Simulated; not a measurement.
# PbOSr3, a composed functional: a self-consistent calculation at fixed positions

Program: an electronic-structure code (development build), plane waves with its own PAW datasets. The cell is a known structure type with other elements put in, at an estimated volume, with no exact symmetry. It was generated, and needn't be a real material.

## Input

Lengths are in Å, energies in eV and positions fractional. Keys for the starting density, mixing and convergence are left out.

```yaml
crystal:
  lattice:
    - [5.25583238, -0.0289824, -0.06034588]
    - [-0.0289824, 5.14461026, 0.0387864]
    - [-0.06034588, 0.0387864, 5.02724291]
  atoms:
    - { symbol: Pb, position: [0.016115, 0.975786, 0.006212] }
    - { symbol: O, position: [0.516776, 0.509899, 0.493978] }
    - { symbol: Sr, position: [0.98663, 0.485871, 0.490014] }
    - { symbol: Sr, position: [0.501645, 0.979898, 0.518533] }
    - { symbol: Sr, position: [0.485496, 0.503066, 0.98053] }
kpoints:
  mp_grid: { grid: [4, 4, 4], shift: [0.5, 0.5, 0.5] }
magnetization:
  spin_polarized: false
scf:
  occupations: { method: cold, width: 0.0107 }
  lower_state_search: "off"
hamiltonian:
  pseudopotentials: { kind: paw }
  xc: { exchange: rpw86, correlation: lyp }
basis:
  ecutwfc: 420
```

## Result

- Free energy: -23296.7371 eV per cell, -4659.3474 eV per atom (its zero depends on the PAW datasets)
- Energy extrapolated to zero smearing: -23296.7371 eV per cell
- Valence electrons: 50
- k-points at the start of the run: 32
- Spin: not polarised

Electrons near each atom are the smooth valence density's integral over a sphere (radii in Å: Pb 1.40, O 0.95, Sr 1.40). The spheres may overlap, only waves up to 11 Å⁻¹ are summed, and the values aren't ionic charges.

| Atom | Electrons |
|---|---|
| Pb 1 | 12.20 |
| O 2 | 5.67 |
| Sr 3 | 8.09 |
| Sr 4 | 8.11 |
| Sr 5 | 8.12 |

Long-wave Fourier components of the smooth valence density, as the integral over the cell of the density times exp(-iG·r), in electrons:

| h k l | d, Å | Re | Im |
|---|---|---|---|
| 1 0 0 | 5.255 | -1.58 | -0.53 |
| 0 1 0 | 5.144 | -1.71 | 2.48 |
| 0 0 1 | 5.026 | -1.56 | 0.62 |
| 1 -1 0 | 3.696 | 8.29 | -1.08 |
| 1 0 -1 | 3.675 | 8.45 | -0.65 |
| 1 1 0 | 3.656 | 8.54 | -1.64 |
| 0 1 1 | 3.622 | 8.37 | 1.09 |
| 1 0 1 | 3.590 | 8.45 | -4.29 |
| 0 1 -1 | 3.568 | 8.40 | 0.77 |
| 1 -1 -1 | 3.017 | 16.7 | -1.68 |
| 1 1 -1 | 2.964 | 16.4 | 2.93 |
| 1 1 1 | 2.949 | 16.2 | 2.62 |
| 1 -1 1 | 2.939 | 15.7 | -1.90 |
| 2 0 0 | 2.627 | 22.0 | -0.89 |

This state isn't known to be the ground state.
